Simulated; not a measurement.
# AuDy2Si4Al6, a composed functional: a self-consistent calculation at fixed positions

Program: an electronic-structure code (development build), plane waves with its own PAW datasets. The cell is strained, with displaced atoms. It was generated, and needn't be a real material.

## Input

Lengths are in Å, energies in eV and positions fractional. Keys for the starting density, mixing and convergence are left out.

```yaml
crystal:
  lattice:
    - [3.956788, -0.09286, 0.026328]
    - [-2.058813, 3.634201, 0.020501]
    - [-1.899875, 1.397865, 16.517776]
  atoms:
    - { symbol: Au, position: [0.046491, 0.009082, 0.998141] }
    - { symbol: Dy, position: [0.450989, 0.570173, 0.306566] }
    - { symbol: Dy, position: [0.580587, 0.448135, 0.699643] }
    - { symbol: Si, position: [0.119048, 0.858488, 0.406463] }
    - { symbol: Si, position: [0.835625, 0.100906, 0.599802] }
    - { symbol: Si, position: [0.73125, 0.26146, 0.203837] }
    - { symbol: Si, position: [0.245596, 0.729127, 0.7984] }
    - { symbol: Al, position: [0.688517, 0.326933, 0.052889] }
    - { symbol: Al, position: [0.337742, 0.689775, 0.949855] }
    - { symbol: Al, position: [0.069639, 0.974228, 0.152661] }
    - { symbol: Al, position: [0.986527, 0.076453, 0.840981] }
    - { symbol: Al, position: [0.784863, 0.18119, 0.439608] }
    - { symbol: Al, position: [0.181564, 0.794803, 0.556749] }
kpoints:
  mp_grid: { grid: [5, 5, 1], shift: [0.5, 0.0, 0.5] }
magnetization:
  spin_polarized: false
scf:
  occupations: { method: fermi_dirac }
  lower_state_search: "off"
hamiltonian:
  pseudopotentials: { kind: paw }
  xc:
    exchange: { pbe: { weight: 1.0, kappa: 0.997, mu: 0.2494 } }
    correlation: pbesol
basis:
  ecutwfc: 420
```

## Result

- Free energy: -40383.5758 eV per cell, -3106.4289 eV per atom (its zero depends on the PAW datasets)
- Energy extrapolated to zero smearing: -40382.8033 eV per cell
- Valence electrons: 93
- k-points at the start of the run: 13
- Spin: not polarised

Electrons near each atom are the smooth valence density's integral over a sphere (radii in Å: Au 1.40, Dy 1.40, Si 1.40, Al 1.40). The spheres may overlap, only waves up to 11 Å⁻¹ are summed, and the values aren't ionic charges.

| Atom | Electrons |
|---|---|
| Au 1 | 18.45 |
| Dy 2 | 18.04 |
| Dy 3 | 18.06 |
| Si 4 | 3.76 |
| Si 5 | 3.66 |
| Si 6 | 3.63 |
| Si 7 | 3.70 |
| Al 8 | 2.54 |
| Al 9 | 2.51 |
| Al 10 | 2.33 |
| Al 11 | 2.34 |
| Al 12 | 2.37 |
| Al 13 | 2.35 |

Long-wave Fourier components of the smooth valence density, as its integral over the cell times exp(-iG·r), in electrons:

| h k l | d, Å | Re | Im |
|---|---|---|---|
| 0 0 1 | 16.516 | 4.93 | 0.54 |
| 0 0 2 | 8.258 | -8.97 | 1.48 |
| 0 0 3 | 5.505 | 38.9 | -1.44 |
| 0 0 4 | 4.129 | 18.9 | 0.20 |
| 0 1 0 | 3.570 | -9.13 | 0.89 |
| 0 1 1 | 3.557 | 26.8 | -2.47 |
| 1 -1 -1 | 3.522 | -8.98 | -2.67 |
| 1 -1 0 | 3.497 | 27.9 | -4.13 |
| 0 1 -1 | 3.426 | 11.8 | -1.29 |
| 1 -1 -2 | 3.394 | 9.32 | -3.34 |
| 1 0 0 | 3.393 | -9.69 | -1.11 |
| 0 1 2 | 3.392 | 23.6 | -1.64 |
| 1 0 -1 | 3.356 | 26.5 | -5.86 |
| 1 -1 1 | 3.329 | 21.7 | -3.50 |

This state isn't known to be the ground state.
